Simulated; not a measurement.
# Se, r2SCAN: a self-consistent calculation at fixed positions

Program: an electronic-structure code (development build), plane waves with its own PAW datasets. The system is an isolated atom, molecule or cluster in a periodic box.

## Input

Lengths are in Å, energies in eV and positions fractional. Keys for the starting density, mixing and convergence are left out.

```yaml
crystal:
  lattice:
    - [8.368165, 0.0, 0.0]
    - [0.0, 8.368165, 0.0]
    - [0.0, 0.0, 8.368165]
  atoms:
    - { symbol: Se, position: [0.5, 0.5, 0.5], spin: 2.0 }
kpoints:
  mp_grid: { grid: [1, 1, 1], shift: [0.0, 0.0, 0.0] }
magnetization:
  spin_polarized: true
scf:
  occupations: { method: fermi_dirac }
hamiltonian:
  pseudopotentials: { kind: paw }
  xc: r2scan
basis:
  ecutwfc: 500
```

## Result

- Free energy: -5475.5971 eV per cell, -5475.5971 eV per atom (its zero depends on the PAW datasets)
- Energy extrapolated to zero smearing: -5475.5928 eV per cell
- Valence electrons: 16
- k-points at the start of the run: 1 (the crystal's symmetry wasn't imposed)
- Spin: collinear
- Total spin moment of the cell: about 2.0 μB

Electrons near each atom are the smooth valence density's integral over a sphere (radii in Å: Se 1.40). The spheres may overlap, only waves up to 11 Å⁻¹ are summed, and the values aren't ionic charges. The spin moments are the program's own, from other spheres that don't overlap.

| Atom | Electrons | Spin moment, μB |
|---|---|---|
| Se 1 | 14.49 | 2.00 |

Long-wave Fourier components of the smooth valence density, as its integral over the cell times exp(-iG·r), in electrons:

| h k l | d, Å | Re | Im |
|---|---|---|---|
| 0 0 1 | 8.368 | -15.1 | 0.00 |
| 0 1 0 | 8.368 | -15.1 | 0.00 |
| 1 0 0 | 8.368 | -15.1 | 0.00 |
| 0 1 1 | 5.917 | 14.3 | 0.00 |
| 0 1 -1 | 5.917 | 14.1 | 0.00 |
| 1 0 1 | 5.917 | 14.3 | 0.00 |
| 1 0 -1 | 5.917 | 14.1 | 0.00 |
| 1 1 0 | 5.917 | 14.1 | 0.00 |
| 1 -1 0 | 5.917 | 14.3 | 0.00 |
| 1 1 1 | 4.831 | -13.5 | 0.00 |
| 1 1 -1 | 4.831 | -13.2 | 0.00 |
| 1 -1 1 | 4.831 | -13.5 | 0.00 |
| 1 -1 -1 | 4.831 | -13.5 | 0.00 |
| 0 0 2 | 4.184 | 12.8 | 0.00 |

This state isn't known to be the ground state.
